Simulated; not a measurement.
# B2Cu6, PBEsol: a self-consistent calculation at fixed positions

Program: an electronic-structure code (development build), plane waves with its own PAW datasets. The cell is a known structure type with other elements put in, at an estimated volume. It was generated, and needn't be a real material.

## Input

Lengths are in Å, energies in eV and positions fractional. Keys for the starting density, mixing and convergence are left out.

```yaml
crystal:
  lattice:
    - [3.46095434, 0.0, 0.0]
    - [0.0, 3.46095434, 0.0]
    - [0.0, 0.0, 6.92190868]
  atoms:
    - { symbol: B, position: [0.0, 0.0, 0.0] }
    - { symbol: B, position: [0.0, 0.0, 0.5] }
    - { symbol: Cu, position: [0.0, 0.5, 0.25], spin: 1, spin_axis: [-0.46769, -0.34157, -0.81523] }
    - { symbol: Cu, position: [0.0, 0.5, 0.75], spin: 1, spin_axis: [0.62301, -0.77639, 0.0953] }
    - { symbol: Cu, position: [0.5, 0.0, 0.25], spin: 1, spin_axis: [0.00302, 0.99923, -0.03917] }
    - { symbol: Cu, position: [0.5, 0.0, 0.75], spin: 1, spin_axis: [-0.79503, 0.50633, 0.33399] }
    - { symbol: Cu, position: [0.5, 0.5, 0.0], spin: 1, spin_axis: [0.11188, 0.14375, 0.98327] }
    - { symbol: Cu, position: [0.5, 0.5, 0.5], spin: 1, spin_axis: [0.97209, -0.06683, 0.22489] }
kpoints:
  mp_grid: { grid: [5, 5, 3], shift: [0.0, 0.0, 0.5] }
magnetization:
  noncollinear: true
  spin_orbit: false
scf:
  occupations: { method: fermi_dirac }
hamiltonian:
  pseudopotentials: { kind: paw }
  xc: pbesol
basis:
  ecutwfc: 420
```

## Result

- Free energy: -39834.7436 eV per cell, -4979.3429 eV per atom (its zero depends on the PAW datasets)
- Energy extrapolated to zero smearing: -39834.6853 eV per cell
- Valence electrons: 120
- k-points at the start of the run: 27
- Spin: spinor wavefunctions, with every site's spin moment under 0.01 μB

Electrons near each atom are the smooth valence density's integral over a sphere (radii in Å: B 1.15, Cu 1.40). The spheres may overlap, only waves up to 11 Å⁻¹ are summed, and the values aren't ionic charges.

| Atom | Electrons |
|---|---|
| B 1 | 2.29 |
| B 2 | 2.29 |
| Cu 3 | 19.12 |
| Cu 4 | 19.12 |
| Cu 5 | 19.12 |
| Cu 6 | 19.12 |
| Cu 7 | 19.11 |
| Cu 8 | 19.11 |

Long-wave Fourier components of the smooth valence density, as its integral over the cell times exp(-iG·r), in electrons:

| h k l | d, Å | Re | Im |
|---|---|---|---|
| 0 0 2 | 3.461 | -27.7 | 0.00 |
| 0 1 0 | 3.461 | -27.7 | 0.00 |
| 1 0 0 | 3.461 | -27.7 | 0.00 |
| 0 1 2 | 2.447 | -24.4 | 0.00 |
| 0 1 -2 | 2.447 | -24.4 | 0.00 |
| 1 0 2 | 2.447 | -24.4 | 0.00 |
| 1 0 -2 | 2.447 | -24.4 | 0.00 |
| 1 1 0 | 2.447 | -24.4 | 0.00 |
| 1 -1 0 | 2.447 | -24.4 | 0.00 |
| 1 1 2 | 1.998 | 68.6 | 0.00 |
| 1 1 -2 | 1.998 | 68.6 | 0.00 |
| 1 -1 2 | 1.998 | 68.6 | 0.00 |
| 1 -1 -2 | 1.998 | 68.6 | 0.00 |
| 0 0 4 | 1.730 | 60.1 | 0.00 |

This state isn't known to be the ground state.
